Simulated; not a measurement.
# CH4, r2SCAN: a self-consistent calculation at fixed positions

Program: an electronic-structure code (development build), plane waves with its own PAW datasets. The system is an isolated atom, molecule or cluster in a periodic box.

## Input

Lengths are in Å, energies in eV and positions fractional. Keys for the starting density, mixing and convergence are left out.

```yaml
crystal:
  lattice:
    - [10.674017, 0.0, 0.0]
    - [0.0, 10.795041, 0.0]
    - [0.0, 0.0, 10.600219]
  atoms:
    - { symbol: C, position: [0.525127189, 0.512039213, 0.484045246] }
    - { symbol: H, position: [0.572604961, 0.492577865, 0.569629454] }
    - { symbol: H, position: [0.517032742, 0.422603509, 0.430370546] }
    - { symbol: H, position: [0.427395039, 0.535956062, 0.505789814] }
    - { symbol: H, position: [0.571180673, 0.577396491, 0.430825841] }
kpoints:
  mp_grid: { grid: [1, 1, 1], shift: [0.0, 0.0, 0.0] }
magnetization:
  spin_polarized: false
scf:
  occupations: { method: fermi_dirac }
  lower_state_search: "off"
hamiltonian:
  pseudopotentials: { kind: paw }
  xc: r2scan
basis:
  ecutwfc: 500
```

## Result

- Free energy: -316.5726 eV per cell, -63.3145 eV per atom (its zero depends on the PAW datasets)
- Energy extrapolated to zero smearing: -316.5726 eV per cell
- Valence electrons: 8
- k-points at the start of the run: 1
- Spin: not polarised

Electrons near each atom are the smooth valence density's integral over a sphere (radii in Å: C 1.06, H 0.66). The spheres may overlap, only waves up to 11 Å⁻¹ are summed, and the values aren't ionic charges.

| Atom | Electrons |
|---|---|
| C 1 | 4.66 |
| H 2 | 0.91 |
| H 3 | 0.84 |
| H 4 | 0.86 |
| H 5 | 0.95 |

Long-wave Fourier components of the smooth valence density, as its integral over the cell times exp(-iG·r), in electrons:

| h k l | d, Å | Re | Im |
|---|---|---|---|
| 0 1 0 | 10.795 | -7.45 | 0.46 |
| 1 0 0 | 10.674 | -7.37 | 1.12 |
| 0 0 1 | 10.600 | -7.41 | -0.76 |
| 1 1 0 | 7.590 | 6.80 | -1.43 |
| 1 -1 0 | 7.590 | 6.94 | -0.64 |
| 0 1 1 | 7.563 | 6.95 | 0.20 |
| 0 1 -1 | 7.563 | 6.89 | -1.09 |
| 1 0 1 | 7.521 | 6.94 | -0.28 |
| 1 0 -1 | 7.521 | 6.72 | -1.72 |
| 1 1 1 | 6.171 | -6.42 | 0.74 |
| 1 1 -1 | 6.171 | -6.22 | 1.87 |
| 1 -1 1 | 6.171 | -6.50 | -0.14 |
| 1 -1 -1 | 6.171 | -6.36 | 1.23 |
| 0 2 0 | 5.397 | 6.04 | -0.81 |

This state isn't known to be the ground state.
